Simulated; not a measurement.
# TmS3, LDA: a self-consistent calculation at fixed positions

Program: an electronic-structure code (development build), plane waves with its own PAW datasets. The system is an isolated atom, molecule or cluster in a periodic box.

## Input

Lengths are in Å, energies in eV and positions fractional. Keys for the starting density, mixing and convergence are left out.

```yaml
crystal:
  lattice:
    - [11.909179, 0.0, 0.0]
    - [0.0, 11.423878, 0.0]
    - [0.0, 0.0, 9.307994]
  atoms:
    - { symbol: Tm, position: [0.486642694, 0.548683555, 0.488139878] }
    - { symbol: S, position: [0.464368674, 0.339336144, 0.416473701] }
    - { symbol: S, position: [0.325508124, 0.660663856, 0.583526299] }
    - { symbol: S, position: [0.674491876, 0.650852208, 0.460411587] }
kpoints:
  mp_grid: { grid: [1, 1, 1], shift: [0.0, 0.0, 0.0] }
magnetization:
  spin_polarized: false
scf:
  occupations: { method: fermi_dirac }
  lower_state_search: "off"
hamiltonian:
  pseudopotentials: { kind: paw }
  xc: lda
basis:
  ecutwfc: 420
```

## Result

- Free energy: -15286.4499 eV per cell, -3821.6125 eV per atom (its zero depends on the PAW datasets)
- Energy extrapolated to zero smearing: -15286.0795 eV per cell
- Valence electrons: 41
- k-points at the start of the run: 1
- Spin: not polarised

Electrons near each atom are the smooth valence density's integral over a sphere (radii in Å: Tm 1.40, S 1.32). The spheres may overlap, only waves up to 11 Å⁻¹ are summed, and the values aren't ionic charges.

| Atom | Electrons |
|---|---|
| Tm 1 | 20.95 |
| S 2 | 5.00 |
| S 3 | 5.01 |
| S 4 | 4.98 |

Long-wave Fourier components of the smooth valence density, as its integral over the cell times exp(-iG·r), in electrons:

| h k l | d, Å | Re | Im |
|---|---|---|---|
| 1 0 0 | 11.909 | -32.7 | -3.13 |
| 0 1 0 | 11.424 | -30.3 | 11.3 |
| 0 0 1 | 9.308 | -36.6 | -2.99 |
| 1 1 0 | 8.244 | 25.4 | -3.88 |
| 1 -1 0 | 8.244 | 26.1 | 8.08 |
| 1 0 1 | 7.334 | 32.6 | 5.82 |
| 1 0 -1 | 7.334 | 26.9 | -1.24 |
| 0 1 1 | 7.216 | 24.7 | -8.17 |
| 0 1 -1 | 7.216 | 30.7 | -12.7 |
| 1 1 1 | 6.171 | -22.6 | 5.05 |
| 1 1 -1 | 6.171 | -24.0 | 3.59 |
| 1 -1 1 | 6.171 | -28.0 | -13.4 |
| 1 -1 -1 | 6.171 | -20.8 | -1.98 |
| 2 0 0 | 5.955 | 18.5 | 5.49 |

This state isn't known to be the ground state.
